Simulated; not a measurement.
# Os2Hf2, PBE: a self-consistent calculation at fixed positions

Program: an electronic-structure code (development build), plane waves with its own PAW datasets. The cell is strained, with displaced atoms. It was generated, and needn't be a real material.

## Input

Lengths are in Å, energies in eV and positions fractional. Keys for the starting density, mixing and convergence are left out.

```yaml
crystal:
  lattice:
    - [3.198053, -0.001484, -3.24015]
    - [-0.018568, 3.177766, -0.017083]
    - [3.240893, -0.035651, 3.28299]
  atoms:
    - { symbol: Os, position: [0.976083, 0.500747, 0.47762] }
    - { symbol: Os, position: [0.482866, 0.52518, 0.019448] }
    - { symbol: Hf, position: [0.96259, 0.030482, 0.005986] }
    - { symbol: Hf, position: [0.482945, 0.981746, 0.471527] }
kpoints:
  mp_grid: { grid: [4, 6, 4], shift: [0.5, 0.0, 0.0] }
magnetization:
  spin_polarized: false
scf:
  occupations: { method: fermi_dirac }
  lower_state_search: "off"
hamiltonian:
  pseudopotentials: { kind: paw }
  xc: pbe
basis:
  ecutwfc: 420
```

## Result

- Free energy: -54213.7728 eV per cell, -13553.4432 eV per atom (its zero depends on the PAW datasets)
- Energy extrapolated to zero smearing: -54213.7607 eV per cell
- Valence electrons: 84
- k-points at the start of the run: 48
- Spin: not polarised

Electrons near each atom are the smooth valence density's integral over a sphere (radii in Å: Os 1.40, Hf 1.40). The spheres may overlap, only waves up to 11 Å⁻¹ are summed, and the values aren't ionic charges.

| Atom | Electrons |
|---|---|
| Os 1 | 15.03 |
| Os 2 | 15.07 |
| Hf 3 | 24.34 |
| Hf 4 | 24.38 |

Long-wave Fourier components of the smooth valence density, as its integral over the cell times exp(-iG·r), in electrons:

| h k l | d, Å | Re | Im |
|---|---|---|---|
| 0 0 1 | 4.612 | 0.35 | -7.96 |
| 1 0 0 | 4.552 | -0.54 | 3.24 |
| 1 0 -1 | 3.261 | 16.5 | 1.28 |
| 1 0 1 | 3.219 | 16.2 | 6.08 |
| 0 1 0 | 3.178 | 16.5 | 0.21 |
| 0 1 -1 | 2.636 | -0.25 | -2.26 |
| 1 -1 0 | 2.607 | -1.59 | 7.49 |
| 1 1 0 | 2.604 | 0.44 | -4.32 |
| 0 1 1 | 2.598 | 0.49 | -4.92 |
| 0 0 2 | 2.306 | 39.7 | 4.10 |
| 1 1 -1 | 2.288 | 40.7 | 2.22 |
| 2 0 0 | 2.276 | 38.2 | 12.5 |
| 1 -1 1 | 2.275 | 38.9 | 10.4 |
| 1 -1 -1 | 2.264 | 38.1 | 6.10 |

This state isn't known to be the ground state.
